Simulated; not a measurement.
# O6Ba2B2Ca, PBE: a self-consistent calculation at fixed positions

Program: an electronic-structure code (development build), plane waves with its own PAW datasets. The cell is disordered. It was generated, and needn't be a real material.

## Input

Lengths are in Å, energies in eV and positions fractional. Keys for the starting density, mixing and convergence are left out.

```yaml
crystal:
  lattice:
    - [5.464851, -0.36823, 0.793226]
    - [-0.066797, 5.795006, -0.048775]
    - [-1.242865, -1.092369, 4.703639]
  atoms:
    - { symbol: O, position: [0.17255, 0.352506, 0.474729] }
    - { symbol: O, position: [0.329435, 0.775964, 0.075704] }
    - { symbol: Ba, position: [0.731469, 0.080378, 0.200169] }
    - { symbol: Ba, position: [0.598055, 0.506751, 0.76265] }
    - { symbol: O, position: [0.074312, 0.401409, 0.805319] }
    - { symbol: O, position: [0.964679, 0.466341, 0.118617] }
    - { symbol: O, position: [0.369576, 0.102568, 0.834006] }
    - { symbol: O, position: [0.107337, 0.000659, 0.935984] }
    - { symbol: B, position: [0.732355, 0.64204, 0.31133] }
    - { symbol: B, position: [0.379423, 0.461648, 0.215598] }
    - { symbol: Ca, position: [0.163316, 0.773022, 0.494991] }
kpoints:
  mp_grid: { grid: [4, 3, 4], shift: [0.0, 0.0, 0.5] }
magnetization:
  spin_polarized: false
scf:
  occupations: { method: fermi_dirac }
  lower_state_search: "off"
hamiltonian:
  pseudopotentials: { kind: paw }
  xc: pbe
basis:
  ecutwfc: 420
```

## Result

- Free energy: -17419.7424 eV per cell, -1583.6129 eV per atom (its zero depends on the PAW datasets)
- Energy extrapolated to zero smearing: -17419.7203 eV per cell
- Valence electrons: 72
- k-points at the start of the run: 24
- Spin: not polarised

Electrons near each atom are the smooth valence density's integral over a sphere (radii in Å: O 0.95, Ba 1.40, B 1.15, Ca 1.40). The spheres may overlap, only waves up to 11 Å⁻¹ are summed, and the values aren't ionic charges.

| Atom | Electrons |
|---|---|
| O 1 | 5.49 |
| O 2 | 5.47 |
| Ba 3 | 7.48 |
| Ba 4 | 7.57 |
| O 5 | 5.41 |
| O 6 | 5.54 |
| O 7 | 5.47 |
| O 8 | 5.42 |
| B 9 | 2.54 |
| B 10 | 2.27 |
| Ca 11 | 8.69 |

Long-wave Fourier components of the smooth valence density, as the integral over the cell of the density times exp(-iG·r), in electrons:

| h k l | d, Å | Re | Im |
|---|---|---|---|
| 0 1 0 | 5.618 | -5.91 | -0.39 |
| 1 0 0 | 5.479 | 6.55 | -13.7 |
| 0 0 1 | 4.826 | 7.32 | 0.66 |
| 0 1 -1 | 4.174 | 0.74 | -1.19 |
| 1 -1 0 | 4.143 | -7.43 | -0.65 |
| 1 0 -1 | 3.853 | -8.56 | 4.31 |
| 1 1 0 | 3.733 | 0.12 | -4.94 |
| 1 0 1 | 3.427 | 4.67 | 0.45 |
| 1 1 -1 | 3.360 | -6.23 | -5.74 |
| 0 1 1 | 3.299 | 9.74 | -3.03 |
| 1 -1 1 | 3.282 | 4.56 | 6.07 |
| 1 -1 -1 | 3.021 | -10.0 | -7.87 |
| 0 2 0 | 2.809 | 5.36 | 5.02 |
| 2 0 0 | 2.739 | -2.78 | -8.46 |

This state isn't known to be the ground state.
